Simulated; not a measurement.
# RuF6K, r2SCAN with spin-orbit coupling: a self-consistent calculation at fixed positions

Program: an electronic-structure code (development build), plane waves with its own PAW datasets. The cell is a known structure type with other elements put in, at an estimated volume. It was generated, and needn't be a real material.

## Input

Lengths are in Å, energies in eV and positions fractional. Keys for the starting density, mixing and convergence are left out.

```yaml
crystal:
  lattice:
    - [4.955867, 0.0, 0.0]
    - [-0.619419, 4.917002, 0.0]
    - [-0.619419, -0.702341, 4.86659]
  atoms:
    - { symbol: Ru, position: [0.0, 0.0, 0.0] }
    - { symbol: F, position: [0.717, 0.789, 0.103] }
    - { symbol: F, position: [0.103, 0.717, 0.789] }
    - { symbol: F, position: [0.789, 0.103, 0.717] }
    - { symbol: F, position: [0.283, 0.211, 0.897] }
    - { symbol: F, position: [0.897, 0.283, 0.211] }
    - { symbol: F, position: [0.211, 0.897, 0.283] }
    - { symbol: K, position: [0.5, 0.5, 0.5] }
kpoints:
  mp_grid: { grid: [4, 4, 4], shift: [0.0, 0.0, 0.0] }
magnetization:
  noncollinear: true
  spin_orbit: true
scf:
  occupations: { method: fermi_dirac }
hamiltonian:
  pseudopotentials: { kind: paw_fr }
  xc: r2scan
basis:
  ecutwfc: 500
```

## Result

- Free energy: -12284.2970 eV per cell, -1535.5371 eV per atom (its zero depends on the PAW datasets)
- Energy extrapolated to zero smearing: -12284.1342 eV per cell
- Valence electrons: 67
- k-points at the start of the run: 14
- Spin: spinor wavefunctions, with every site's spin moment under 0.01 μB

Electrons near each atom are the smooth valence density's integral over a sphere (radii in Å: Ru 1.40, F 0.96, K 1.40). The spheres may overlap, only waves up to 11 Å⁻¹ are summed, and the values aren't ionic charges.

| Atom | Electrons |
|---|---|
| Ru 1 | 17.11 |
| F 2 | 6.77 |
| F 3 | 6.77 |
| F 4 | 6.77 |
| F 5 | 6.77 |
| F 6 | 6.77 |
| F 7 | 6.77 |
| K 8 | 7.79 |

Long-wave Fourier components of the smooth valence density, as its integral over the cell times exp(-iG·r), in electrons:

| h k l | d, Å | Re | Im |
|---|---|---|---|
| 0 0 1 | 4.867 | 16.4 | 0.00 |
| 0 1 0 | 4.867 | 16.4 | 0.00 |
| 1 0 0 | 4.867 | 16.4 | 0.00 |
| 0 1 -1 | 3.717 | 13.8 | 0.00 |
| 1 0 -1 | 3.717 | 13.8 | 0.00 |
| 1 -1 0 | 3.717 | 13.8 | 0.00 |
| 1 0 1 | 3.219 | 17.5 | 0.00 |
| 0 1 1 | 3.219 | 17.5 | 0.00 |
| 1 1 0 | 3.219 | 17.5 | 0.00 |
| 1 1 -1 | 2.954 | 10.9 | 0.00 |
| 1 -1 1 | 2.954 | 10.9 | 0.00 |
| 1 -1 -1 | 2.954 | 10.9 | 0.00 |
| 1 1 1 | 2.478 | -18.9 | 0.00 |
| 0 0 2 | 2.433 | -2.97 | 0.00 |

A later search on this cell and these settings reached a state 160 meV per atom lower, so the state above isn't the ground state.
